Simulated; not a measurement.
# O10Sr2CsTa3, r2SCAN: a self-consistent calculation at fixed positions

Program: an electronic-structure code (development build), plane waves with its own PAW datasets. The cell is strained, with displaced atoms. It was generated, and needn't be a real material.

## Input

Lengths are in Å, energies in eV and positions fractional. Keys for the starting density, mixing and convergence are left out.

```yaml
crystal:
  lattice:
    - [3.93057018, 0.01830145, 0.02699307]
    - [0.01830145, 3.94893555, 0.00082302]
    - [0.1075562, 0.00327939, 15.10315324]
  atoms:
    - { symbol: O, position: [0.99420194, 0.51589526, 0.25475077] }
    - { symbol: O, position: [0.49763577, 0.99804798, 0.25631548] }
    - { symbol: O, position: [0.99011899, 0.50663835, 0.74281248] }
    - { symbol: O, position: [0.48947335, 0.99950047, 0.74186777] }
    - { symbol: Sr, position: [0.50634769, 0.49005188, 0.14654443] }
    - { symbol: Sr, position: [0.52064022, 0.50640231, 0.84850243] }
    - { symbol: O, position: [0.97988061, 0.0027208, 0.39685691] }
    - { symbol: O, position: [0.00920271, 0.99879896, 0.60058354] }
    - { symbol: Cs, position: [0.50716639, 0.49296577, 0.49817079] }
    - { symbol: Ta, position: [0.00013365, 0.00716082, 0.28451805] }
    - { symbol: Ta, position: [0.99596259, 0.00073176, 0.71244273] }
    - { symbol: O, position: [0.990927, 0.9917485, 0.1257497] }
    - { symbol: O, position: [0.01367678, 0.99782229, 0.86902182] }
    - { symbol: O, position: [0.9992282, 0.50998785, 0.99937358] }
    - { symbol: O, position: [0.51798361, 0.00903781, 0.99967491] }
    - { symbol: Ta, position: [0.98597831, 0.01420942, 0.00068575] }
kpoints:
  mp_grid: { grid: [5, 5, 2], shift: [0.5, 0.5, 0.5] }
magnetization:
  spin_polarized: false
scf:
  occupations: { method: gaussian, width: 0.0252 }
  lower_state_search: "off"
hamiltonian:
  pseudopotentials: { kind: paw }
  xc: r2scan
basis:
  ecutwfc: 500
```

## Result

- Free energy: -48339.3053 eV per cell, -3021.2066 eV per atom (its zero depends on the PAW datasets)
- Energy extrapolated to zero smearing: -48339.3053 eV per cell
- Valence electrons: 128
- k-points at the start of the run: 25
- Spin: not polarised

Electrons near each atom are the smooth valence density's integral over a sphere (radii in Å: O 0.95, Sr 1.40, Cs 1.40, Ta 1.40). The spheres may overlap, only waves up to 11 Å⁻¹ are summed, and the values aren't ionic charges.

| Atom | Electrons |
|---|---|
| O 1 | 5.82 |
| O 2 | 5.83 |
| O 3 | 5.83 |
| O 4 | 5.83 |
| Sr 5 | 8.06 |
| Sr 6 | 8.08 |
| O 7 | 5.87 |
| O 8 | 5.88 |
| Cs 9 | 6.69 |
| Ta 10 | 12.21 |
| Ta 11 | 12.24 |
| O 12 | 5.81 |
| O 13 | 5.76 |
| O 14 | 5.85 |
| O 15 | 5.88 |
| Ta 16 | 12.23 |

Long-wave Fourier components of the smooth valence density, as the integral over the cell of the density times exp(-iG·r), in electrons:

| h k l | d, Å | Re | Im |
|---|---|---|---|
| 0 0 1 | 15.102 | 19.4 | 0.08 |
| 0 0 2 | 7.551 | -15.4 | -0.65 |
| 0 0 3 | 5.034 | 11.5 | -0.77 |
| 0 1 0 | 3.949 | 28.9 | -0.34 |
| 1 0 0 | 3.930 | 28.8 | 3.09 |
| 0 1 1 | 3.821 | 0.19 | -0.35 |
| 0 1 -1 | 3.820 | 1.00 | -0.17 |
| 1 0 1 | 3.817 | 1.46 | 1.30 |
| 1 0 -1 | 3.791 | 0.24 | 1.31 |
| 0 0 4 | 3.776 | 24.0 | -0.47 |
| 1 0 2 | 3.506 | -4.72 | 0.72 |
| 0 1 2 | 3.500 | -4.30 | -1.53 |
| 0 1 -2 | 3.499 | -4.05 | -1.01 |
| 1 0 -2 | 3.466 | -3.54 | 1.30 |

This state isn't known to be the ground state.
